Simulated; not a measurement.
# C3N6NaSr4, a composed functional: a self-consistent calculation at fixed positions

Program: an electronic-structure code (development build), plane waves with its own PAW datasets. The cell is a known structure type with other elements put in, then strained and with its atoms displaced. It was generated, and needn't be a real material.

## Input

Lengths are in Å, energies in eV and positions fractional. Keys for the starting density, mixing and convergence are left out.

```yaml
crystal:
  lattice:
    - [-3.682747, 3.7367, 3.754887]
    - [3.621178, -3.660647, 3.617265]
    - [3.71494, 3.69284, -3.678834]
  atoms:
    - { symbol: C, position: [0.999933, 0.498227, 0.498708] }
    - { symbol: C, position: [0.499771, 0.001751, 0.501365] }
    - { symbol: C, position: [0.494418, 0.495764, 0.997186] }
    - { symbol: "N", position: [0.998135, 0.32556, 0.322419] }
    - { symbol: "N", position: [0.325086, 0.99868, 0.321997] }
    - { symbol: "N", position: [0.999088, 0.680476, 0.678913] }
    - { symbol: "N", position: [0.670385, 0.995084, 0.67003] }
    - { symbol: "N", position: [0.328211, 0.32996, 0.002284] }
    - { symbol: "N", position: [0.677486, 0.673802, 0.001206] }
    - { symbol: Na, position: [0.002701, 0.000961, 0.001079] }
    - { symbol: Sr, position: [0.49929, 0.504764, 0.498174] }
    - { symbol: Sr, position: [0.496823, 0.994362, 0.997194] }
    - { symbol: Sr, position: [0.998197, 0.002882, 0.500781] }
    - { symbol: Sr, position: [0.001295, 0.503898, 0.999634] }
kpoints:
  mp_grid: { grid: [4, 4, 4], shift: [0.5, 0.0, 0.5] }
magnetization:
  spin_polarized: false
scf:
  occupations: { method: fermi_dirac }
  lower_state_search: "off"
hamiltonian:
  pseudopotentials: { kind: paw }
  xc: { exchange: b88, correlation: none }
basis:
  ecutwfc: 420
```

## Result

- Free energy: -18514.6855 eV per cell, -1322.4775 eV per atom (its zero depends on the PAW datasets)
- Energy extrapolated to zero smearing: -18514.5587 eV per cell
- Valence electrons: 91
- k-points at the start of the run: 32
- Spin: not polarised

Electrons near each atom are the smooth valence density's integral over a sphere (radii in Å: C 1.06, N 1.02, Na 1.40, Sr 1.40). The spheres may overlap, only waves up to 11 Å⁻¹ are summed, and the values aren't ionic charges.

| Atom | Electrons |
|---|---|
| C 1 | 4.84 |
| C 2 | 4.89 |
| C 3 | 4.98 |
| N 4 | 5.27 |
| N 5 | 5.22 |
| N 6 | 5.17 |
| N 7 | 5.25 |
| N 8 | 5.34 |
| N 9 | 5.19 |
| Na 10 | 8.53 |
| Sr 11 | 8.19 |
| Sr 12 | 8.19 |
| Sr 13 | 8.19 |
| Sr 14 | 8.20 |

Long-wave Fourier components of the smooth valence density, as its integral over the cell times exp(-iG·r), in electrons:

| h k l | d, Å | Re | Im |
|---|---|---|---|
| 1 0 0 | 5.287 | 5.46 | -0.32 |
| 1 0 -1 | 5.244 | 5.72 | -0.46 |
| 0 0 1 | 5.243 | 5.67 | -0.05 |
| 1 -1 0 | 5.196 | 5.61 | 0.24 |
| 0 1 -1 | 5.179 | 5.49 | 0.05 |
| 0 1 0 | 5.156 | 5.52 | 0.65 |
| 1 -1 1 | 3.714 | 3.03 | -0.62 |
| 1 1 -1 | 3.685 | 3.16 | 0.30 |
| 1 -1 -1 | 3.668 | 2.87 | -0.61 |
| 2 0 -1 | 3.044 | -6.19 | -0.14 |
| 1 0 1 | 3.044 | -5.88 | -0.57 |
| 2 -1 0 | 3.043 | -5.86 | -0.31 |
| 2 -1 -1 | 3.022 | -6.20 | -0.56 |
| 0 1 -2 | 3.019 | -5.95 | 0.58 |

This state isn't known to be the ground state.
